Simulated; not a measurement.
# Er2SrZrCu2S6, PBE: a self-consistent calculation at fixed positions

Program: an electronic-structure code (development build), plane waves with its own PAW datasets. The cell is a crystal's, with a point defect. It was generated, and needn't be a real material.

## Input

Lengths are in Å, energies in eV and positions fractional. Keys for the starting density, mixing and convergence are left out.

```yaml
crystal:
  lattice:
    - [3.837898, 0.022087, 0.008663]
    - [1.882492, -6.391479, 0.000886]
    - [-0.022277, -0.005368, -9.952384]
  atoms:
    - { symbol: Er, position: [0.048083, 0.002201, 0.985617] }
    - { symbol: Er, position: [0.018272, 0.022312, 0.508698] }
    - { symbol: Sr, position: [0.72825, 0.468658, 0.759625] }
    - { symbol: Zr, position: [0.243121, 0.506221, 0.248257] }
    - { symbol: Cu, position: [0.47518, 0.045599, 0.753408] }
    - { symbol: Cu, position: [0.537979, 0.934715, 0.238612] }
    - { symbol: S, position: [0.370153, 0.292735, 0.937032] }
    - { symbol: S, position: [0.598145, 0.740334, 0.423078] }
    - { symbol: S, position: [0.604797, 0.72197, 0.080155] }
    - { symbol: S, position: [0.413989, 0.259702, 0.566482] }
    - { symbol: S, position: [0.068776, 0.840485, 0.757317] }
    - { symbol: S, position: [0.886031, 0.141551, 0.268792] }
kpoints:
  mp_grid: { grid: [5, 3, 2], shift: [0.5, 0.5, 0.0] }
magnetization:
  spin_polarized: false
scf:
  occupations: { method: fermi_dirac }
  lower_state_search: "off"
hamiltonian:
  pseudopotentials: { kind: paw }
  xc: pbe
basis:
  ecutwfc: 420
```

## Result

- Free energy: -50577.9669 eV per cell, -4214.8306 eV per atom (its zero depends on the PAW datasets)
- Energy extrapolated to zero smearing: -50577.3862 eV per cell
- Valence electrons: 140
- k-points at the start of the run: 16
- Spin: not polarised

Electrons near each atom are the smooth valence density's integral over a sphere (radii in Å: Er 1.40, Sr 1.40, Zr 1.40, Cu 1.40, S 1.32). The spheres may overlap, only waves up to 11 Å⁻¹ are summed, and the values aren't ionic charges.

| Atom | Electrons |
|---|---|
| Er 1 | 20.18 |
| Er 2 | 20.26 |
| Sr 3 | 8.11 |
| Zr 4 | 9.60 |
| Cu 5 | 18.84 |
| Cu 6 | 19.14 |
| S 7 | 5.46 |
| S 8 | 5.39 |
| S 9 | 5.53 |
| S 10 | 5.54 |
| S 11 | 5.54 |
| S 12 | 5.49 |

Long-wave Fourier components of the smooth valence density, as its integral over the cell times exp(-iG·r), in electrons:

| h k l | d, Å | Re | Im |
|---|---|---|---|
| 0 0 1 | 9.952 | 1.91 | 0.35 |
| 0 1 0 | 6.402 | 57.7 | -1.76 |
| 0 1 1 | 5.387 | 13.7 | 8.16 |
| 0 1 -1 | 5.382 | -14.8 | -1.58 |
| 0 0 2 | 4.976 | -10.9 | 1.53 |
| 0 1 2 | 3.931 | 12.1 | -5.09 |
| 0 1 -2 | 3.927 | 9.58 | -4.66 |
| 1 0 0 | 3.688 | -4.83 | -6.29 |
| 1 1 0 | 3.665 | 1.59 | -6.81 |
| 1 0 -1 | 3.463 | -3.25 | -5.29 |
| 1 0 1 | 3.453 | -0.02 | -1.45 |
| 1 1 -1 | 3.443 | -2.26 | -4.91 |
| 1 1 1 | 3.434 | -1.46 | 2.31 |
| 0 0 3 | 3.317 | -5.15 | 7.33 |

This state isn't known to be the ground state.
